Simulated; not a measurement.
# Sc4Co4Si4, PBE: a self-consistent calculation at fixed positions

Program: an electronic-structure code (development build), plane waves with its own PAW datasets. The cell is a known structure type with other elements put in, then strained and with its atoms displaced. It was generated, and needn't be a real material.

## Input

Lengths are in Å, energies in eV and positions fractional. Keys for the starting density, mixing and convergence are left out.

```yaml
crystal:
  lattice:
    - [6.052793, 0.057578, -0.148146]
    - [0.03628, 3.977165, -0.049592]
    - [-0.160918, -0.085491, 6.644277]
  atoms:
    - { symbol: Sc, position: [0.018734, 0.277924, 0.166524] }
    - { symbol: Sc, position: [0.479251, 0.758486, 0.691923] }
    - { symbol: Sc, position: [0.520714, 0.231561, 0.323878] }
    - { symbol: Sc, position: [0.985907, 0.728465, 0.817906] }
    - { symbol: Co, position: [0.13631, 0.240758, 0.560909] }
    - { symbol: Co, position: [0.366519, 0.763175, 0.070995] }
    - { symbol: Co, position: [0.65804, 0.241652, 0.949312] }
    - { symbol: Co, position: [0.85142, 0.73642, 0.43903] }
    - { symbol: Si, position: [0.76021, 0.258735, 0.610859] }
    - { symbol: Si, position: [0.747289, 0.735637, 0.132387] }
    - { symbol: Si, position: [0.257831, 0.267317, 0.869095] }
    - { symbol: Si, position: [0.224614, 0.725189, 0.384832] }
kpoints:
  mp_grid: { grid: [3, 5, 3], shift: [0.0, 0.5, 0.5] }
magnetization:
  spin_polarized: false
scf:
  occupations: { method: fermi_dirac }
  lower_state_search: "off"
hamiltonian:
  pseudopotentials: { kind: paw }
  xc: pbe
basis:
  ecutwfc: 420
```

## Result

- Free energy: -31597.9918 eV per cell, -2633.1660 eV per atom (its zero depends on the PAW datasets)
- Energy extrapolated to zero smearing: -31597.8770 eV per cell
- Valence electrons: 128
- k-points at the start of the run: 23
- Spin: not polarised

Electrons near each atom are the smooth valence density's integral over a sphere (radii in Å: Sc 1.40, Co 1.39, Si 1.40). The spheres may overlap, only waves up to 11 Å⁻¹ are summed, and the values aren't ionic charges.

| Atom | Electrons |
|---|---|
| Sc 1 | 10.04 |
| Sc 2 | 9.91 |
| Sc 3 | 9.97 |
| Sc 4 | 9.97 |
| Co 5 | 17.25 |
| Co 6 | 17.07 |
| Co 7 | 17.07 |
| Co 8 | 17.32 |
| Si 9 | 3.96 |
| Si 10 | 4.14 |
| Si 11 | 4.02 |
| Si 12 | 3.92 |

Long-wave Fourier components of the smooth valence density, as its integral over the cell times exp(-iG·r), in electrons:

| h k l | d, Å | Re | Im |
|---|---|---|---|
| 0 0 1 | 6.637 | 0.51 | -1.17 |
| 1 0 0 | 6.047 | 1.10 | 2.00 |
| 1 0 -1 | 4.581 | -20.8 | -1.12 |
| 1 0 1 | 4.366 | -18.9 | 2.73 |
| 0 1 0 | 3.976 | -0.43 | -0.02 |
| 0 1 -1 | 3.448 | 1.51 | -0.94 |
| 0 1 1 | 3.374 | -0.42 | -0.19 |
| 1 1 0 | 3.349 | -4.02 | -3.67 |
| 0 0 2 | 3.318 | 21.0 | -2.29 |
| 1 -1 0 | 3.295 | -5.29 | 0.77 |
| 1 1 -1 | 3.049 | 30.9 | -1.25 |
| 2 0 0 | 3.023 | 8.33 | 0.07 |
| 1 0 -2 | 2.970 | 26.9 | 2.74 |
| 1 -1 -1 | 2.958 | -32.5 | 1.08 |

This state isn't known to be the ground state.
